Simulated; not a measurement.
# Ag3SPb, a composed functional: a self-consistent calculation at fixed positions

Program: an electronic-structure code (development build), plane waves with its own PAW datasets. The cell is a known structure type with other elements put in, then strained and with its atoms displaced. It was generated, and needn't be a real material.

## Input

Lengths are in Å, energies in eV and positions fractional. Keys for the starting density, mixing and convergence are left out.

```yaml
crystal:
  lattice:
    - [4.678723, -0.017697, 0.015557]
    - [-0.017697, 4.68697, -0.027188]
    - [0.015557, -0.027188, 4.561406]
  atoms:
    - { symbol: Ag, position: [0.463839, 0.551486, 0.980367] }
    - { symbol: Ag, position: [0.985731, 0.51359, 0.519298] }
    - { symbol: Ag, position: [0.501014, 0.044233, 0.516008] }
    - { symbol: S, position: [0.526409, 0.451365, 0.509661] }
    - { symbol: Pb, position: [0.979128, 0.97574, 0.00242] }
kpoints:
  mp_grid: { grid: [2, 2, 2], shift: [0, 0, 0] }
magnetization:
  spin_polarized: false
scf:
  occupations: { method: fermi_dirac }
hamiltonian:
  pseudopotentials: { kind: paw }
  xc:
    exchange: pbe
    correlation: pbe
    exx: { coeff: 0.189, omega: 0.333 }
basis:
  ecutwfc: 420
```

## Result

The hybrid ran on the mesh above. Its free energy and density were then corrected to a 4×4×4 mesh, by adding the change that a PBE run showed between the two meshes.

- Free energy: -35586.5392 eV per cell, -7117.3078 eV per atom (its zero depends on the PAW datasets)
- Valence electrons: 77
- k-points at the start of the run: 8
- Spin: not polarised

Electrons near each atom are the smooth valence density's integral over a sphere (radii in Å: Ag 1.40, S 1.32, Pb 1.40). The spheres may overlap, only waves up to 11 Å⁻¹ are summed, and the values aren't ionic charges.

| Atom | Electrons |
|---|---|
| Ag 1 | 18.27 |
| Ag 2 | 18.27 |
| Ag 3 | 18.56 |
| S 4 | 6.50 |
| Pb 5 | 11.98 |

Long-wave Fourier components of the smooth valence density, as its integral over the cell times exp(-iG·r), in electrons:

| h k l | d, Å | Re | Im |
|---|---|---|---|
| 0 1 0 | 4.687 | -9.28 | 2.35 |
| 1 0 0 | 4.678 | -9.26 | 0.03 |
| 0 0 1 | 4.561 | -9.39 | 5.49 |
| 1 -1 0 | 3.324 | -3.85 | -0.51 |
| 1 1 0 | 3.299 | -2.10 | 5.15 |
| 0 1 -1 | 3.288 | -1.02 | 11.1 |
| 1 0 1 | 3.277 | -1.71 | -5.38 |
| 1 0 -1 | 3.255 | -2.15 | -2.08 |
| 0 1 1 | 3.250 | -1.51 | 6.69 |
| 1 -1 1 | 2.703 | 36.9 | 10.9 |
| 1 1 -1 | 2.678 | 38.2 | -1.74 |
| 1 -1 -1 | 2.670 | 36.8 | 13.2 |
| 1 1 1 | 2.668 | 37.8 | -3.82 |
| 0 2 0 | 2.343 | 33.2 | -10.8 |

This state isn't known to be the ground state.
